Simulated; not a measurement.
# Al4Sr, a composed functional: a self-consistent calculation at fixed positions

Program: an electronic-structure code (development build), plane waves with its own PAW datasets. The cell matches entry 3000260 of the Crystallography Open Database, at 0.989 times its volume per atom.

## Input

Lengths are in Å, energies in eV and positions fractional. Keys for the starting density, mixing and convergence are left out.

```yaml
crystal:
  lattice:
    - [0.0, 4.426078, 0.0]
    - [4.426078, 0.0, 0.0]
    - [2.213039, 2.213039, -5.521438]
  atoms:
    - { symbol: Al, position: [0.75, 0.25, 0.5] }
    - { symbol: Al, position: [0.25, 0.75, 0.5] }
    - { symbol: Al, position: [0.39572, 0.39572, 0.20856] }
    - { symbol: Al, position: [0.60428, 0.60428, 0.79144] }
    - { symbol: Sr, position: [0.0, 0.0, 0.0] }
kpoints:
  mp_grid: { grid: [3, 3, 2], shift: [0, 0, 0] }
magnetization:
  spin_polarized: false
scf:
  occupations: { method: cold, width: 0.0677 }
hamiltonian:
  pseudopotentials: { kind: paw }
  xc: { exchange: pbesol, correlation: pbesol, exx: { coeff: 0.251 } }
basis:
  ecutwfc: 420
```

## Result

The hybrid ran on the mesh above. Its free energy and density were then corrected to a 5×5×3 mesh, by adding the change that a PBEsol run showed between the two meshes.

- Free energy: -5625.6422 eV per cell, -1125.1284 eV per atom (its zero depends on the PAW datasets)
- Valence electrons: 22
- k-points at the start of the run: 8
- Spin: not polarised

Electrons near each atom are the smooth valence density's integral over a sphere (radii in Å: Al 1.40, Sr 1.40). The spheres may overlap, only waves up to 11 Å⁻¹ are summed, and the values aren't ionic charges.

| Atom | Electrons |
|---|---|
| Al 1 | 1.99 |
| Al 2 | 1.99 |
| Al 3 | 2.25 |
| Al 4 | 2.25 |
| Sr 5 | 8.07 |

Long-wave Fourier components of the smooth valence density, as its integral over the cell times exp(-iG·r), in electrons:

| h k l | d, Å | Re | Im |
|---|---|---|---|
| 0 0 1 | 5.521 | 4.82 | 0.00 |
| 0 1 0 | 4.108 | 4.19 | 0.00 |
| 0 1 1 | 4.108 | 4.21 | 0.00 |
| 1 0 0 | 4.108 | 4.19 | 0.00 |
| 1 0 1 | 4.108 | 4.21 | 0.00 |
| 1 1 1 | 3.130 | 4.81 | 0.00 |
| 1 -1 0 | 3.130 | 4.81 | 0.00 |
| 0 1 2 | 2.830 | 4.58 | 0.00 |
| 0 1 -1 | 2.830 | 4.58 | 0.00 |
| 1 0 2 | 2.830 | 4.58 | 0.00 |
| 1 0 -1 | 2.830 | 4.58 | 0.00 |
| 0 0 2 | 2.761 | 4.12 | 0.00 |
| 1 1 0 | 2.723 | 4.76 | 0.00 |
| 1 1 2 | 2.723 | 4.76 | 0.00 |

This state isn't known to be the ground state.
